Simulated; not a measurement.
# YbEuO4, r2SCAN with spin-orbit coupling: a self-consistent calculation at fixed positions

Program: an electronic-structure code (development build), plane waves with its own PAW datasets. The cell is a known structure type with other elements put in, then strained and with its atoms displaced. It was generated, and needn't be a real material.

## Input

Lengths are in Å, energies in eV and positions fractional. Keys for the starting density, mixing and convergence are left out.

```yaml
crystal:
  lattice:
    - [2.710116, 2.91766, -0.013693]
    - [2.695958, -2.904457, 0.026749]
    - [-0.01372, 0.03963, -5.680593]
  atoms:
    - { symbol: Yb, position: [0.983297, 0.009223, 0.002951], spin: 1, spin_axis: [-0.00242, 0.00698, -0.99997] }
    - { symbol: Eu, position: [0.49895, 0.490818, 0.491504], spin: -7, spin_axis: [-0.00242, 0.00698, -0.99997] }
    - { symbol: O, position: [0.480957, 0.020159, 0.750488] }
    - { symbol: O, position: [0.000387, 0.508183, 0.253494] }
    - { symbol: O, position: [0.50195, 0.006662, 0.244803] }
    - { symbol: O, position: [0.990728, 0.503296, 0.754314] }
kpoints:
  mp_grid: { grid: [5, 5, 3], shift: [0.0, 0.0, 0.0] }
magnetization:
  noncollinear: true
  spin_orbit: true
scf:
  occupations: { method: gaussian, width: 0.1038 }
hamiltonian:
  pseudopotentials: { kind: paw_fr }
  xc: r2scan
basis:
  ecutwfc: 500
```

## Result

- Free energy: -24822.8515 eV per cell, -4137.1419 eV per atom (its zero depends on the PAW datasets)
- Energy extrapolated to zero smearing: -24822.8411 eV per cell
- Valence electrons: 65
- k-points at the start of the run: 75
- Spin: spinor wavefunctions
- Total spin moment of the cell: about (0.0, 0.0, 3.1) μB

Electrons near each atom are the smooth valence density's integral over a sphere (radii in Å: Yb 1.40, Eu 1.40, O 0.95). The spheres may overlap, only waves up to 11 Å⁻¹ are summed, and the values aren't ionic charges. The spin moments are the program's own, under a smooth weight round each atom that overlaps its neighbours', so an atom can show some of a neighbour's spin and they needn't add up to the total.

| Atom | Electrons | Spin moment (x, y, z), μB |
|---|---|---|
| Yb 1 | 21.75 | 0.00, 0.01, -0.82 |
| Eu 2 | 14.61 | 0.01, -0.04, 5.77 |
| O 3 | 5.54 | 0.00, 0.00, -0.54 |
| O 4 | 5.57 | 0.00, 0.00, -0.45 |
| O 5 | 5.58 | 0.00, 0.00, -0.45 |
| O 6 | 5.54 | 0.00, 0.00, -0.55 |

Long-wave Fourier components of the smooth valence density, as its integral over the cell times exp(-iG·r), in electrons:

| h k l | d, Å | Re | Im |
|---|---|---|---|
| 0 0 1 | 5.680 | 7.24 | -1.14 |
| 1 0 0 | 3.971 | 6.84 | 1.61 |
| 0 1 0 | 3.952 | 6.87 | -2.26 |
| 0 1 -1 | 3.264 | 26.9 | -0.61 |
| 1 0 1 | 3.264 | 27.4 | 2.12 |
| 1 0 -1 | 3.246 | 26.6 | 1.59 |
| 0 1 1 | 3.224 | 27.7 | -0.21 |
| 1 -1 0 | 2.911 | 7.53 | 0.34 |
| 0 0 2 | 2.840 | 7.42 | 0.56 |
| 1 1 0 | 2.703 | 7.06 | 1.61 |
| 1 -1 1 | 2.605 | 7.19 | 2.28 |
| 1 -1 -1 | 2.576 | 5.15 | 3.35 |
| 1 1 -1 | 2.445 | 5.69 | 0.83 |
| 1 1 1 | 2.436 | 6.83 | -0.49 |

This state isn't known to be the ground state.
